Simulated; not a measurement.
# Nb5Sr2O9, PBE: a self-consistent calculation at fixed positions

Program: an electronic-structure code (development build), plane waves with its own PAW datasets. The cell is strained, with displaced atoms. It was generated, and needn't be a real material.

## Input

Lengths are in Å, energies in eV and positions fractional. Keys for the starting density, mixing and convergence are left out.

```yaml
crystal:
  lattice:
    - [4.11627, 0.00277, 0.001208]
    - [0.00277, 4.116098, 0.001283]
    - [0.003515, 0.003732, 11.957724]
  atoms:
    - { symbol: Nb, position: [0.997841, 0.497679, 0.500542] }
    - { symbol: Nb, position: [0.496139, 0.999187, 0.502689] }
    - { symbol: Nb, position: [0.496995, 0.507057, 0.335194] }
    - { symbol: Nb, position: [0.495173, 0.493484, 0.666787] }
    - { symbol: Nb, position: [0.499123, 0.495477, 0.000901] }
    - { symbol: Sr, position: [0.001384, 0.997332, 0.167817] }
    - { symbol: Sr, position: [0.996188, 0.997628, 0.829108] }
    - { symbol: O, position: [0.996226, 0.992809, 0.502686] }
    - { symbol: O, position: [0.996862, 0.509134, 0.321941] }
    - { symbol: O, position: [0.498754, 0.004099, 0.322611] }
    - { symbol: O, position: [0.999244, 0.495819, 0.67727] }
    - { symbol: O, position: [0.493505, 0.999337, 0.677633] }
    - { symbol: O, position: [0.4978, 0.497615, 0.161002] }
    - { symbol: O, position: [0.497218, 0.502593, 0.842925] }
    - { symbol: O, position: [0.010256, 0.493902, 0.001443] }
    - { symbol: O, position: [0.497332, 0.003575, 0.996342] }
kpoints:
  mp_grid: { grid: [5, 5, 2], shift: [0.5, 0.5, 0.0] }
magnetization:
  spin_polarized: false
scf:
  occupations: { method: fermi_dirac }
  lower_state_search: "off"
hamiltonian:
  pseudopotentials: { kind: paw }
  xc: pbe
basis:
  ecutwfc: 420
```

## Result

- Free energy: -34974.9857 eV per cell, -2185.9366 eV per atom (its zero depends on the PAW datasets)
- Energy extrapolated to zero smearing: -34974.9440 eV per cell
- Valence electrons: 139
- k-points at the start of the run: 26
- Spin: not polarised

Electrons near each atom are the smooth valence density's integral over a sphere (radii in Å: Nb 1.40, Sr 1.40, O 0.95). The spheres may overlap, only waves up to 11 Å⁻¹ are summed, and the values aren't ionic charges.

| Atom | Electrons |
|---|---|
| Nb 1 | 11.90 |
| Nb 2 | 11.91 |
| Nb 3 | 11.89 |
| Nb 4 | 11.91 |
| Nb 5 | 12.15 |
| Sr 6 | 8.00 |
| Sr 7 | 8.00 |
| O 8 | 5.86 |
| O 9 | 5.77 |
| O 10 | 5.77 |
| O 11 | 5.79 |
| O 12 | 5.79 |
| O 13 | 5.77 |
| O 14 | 5.78 |
| O 15 | 5.73 |
| O 16 | 5.72 |

Long-wave Fourier components of the smooth valence density, as its integral over the cell times exp(-iG·r), in electrons:

| h k l | d, Å | Re | Im |
|---|---|---|---|
| 0 0 1 | 11.958 | -13.9 | 0.44 |
| 0 0 2 | 5.979 | 12.0 | -0.53 |
| 1 0 0 | 4.116 | -19.7 | -1.09 |
| 0 1 0 | 4.116 | -19.7 | -0.14 |
| 0 0 3 | 3.986 | 11.1 | 0.62 |
| 1 0 1 | 3.893 | -4.07 | -0.37 |
| 0 1 1 | 3.893 | -3.47 | -0.16 |
| 1 0 -1 | 3.891 | -4.37 | -0.16 |
| 0 1 -1 | 3.891 | -4.97 | -1.12 |
| 1 0 2 | 3.391 | 2.33 | -0.66 |
| 0 1 2 | 3.391 | 1.83 | -0.71 |
| 1 0 -2 | 3.389 | 3.11 | 0.37 |
| 0 1 -2 | 3.389 | 3.64 | -0.29 |
| 0 0 4 | 2.989 | 12.5 | -0.47 |

This state isn't known to be the ground state.
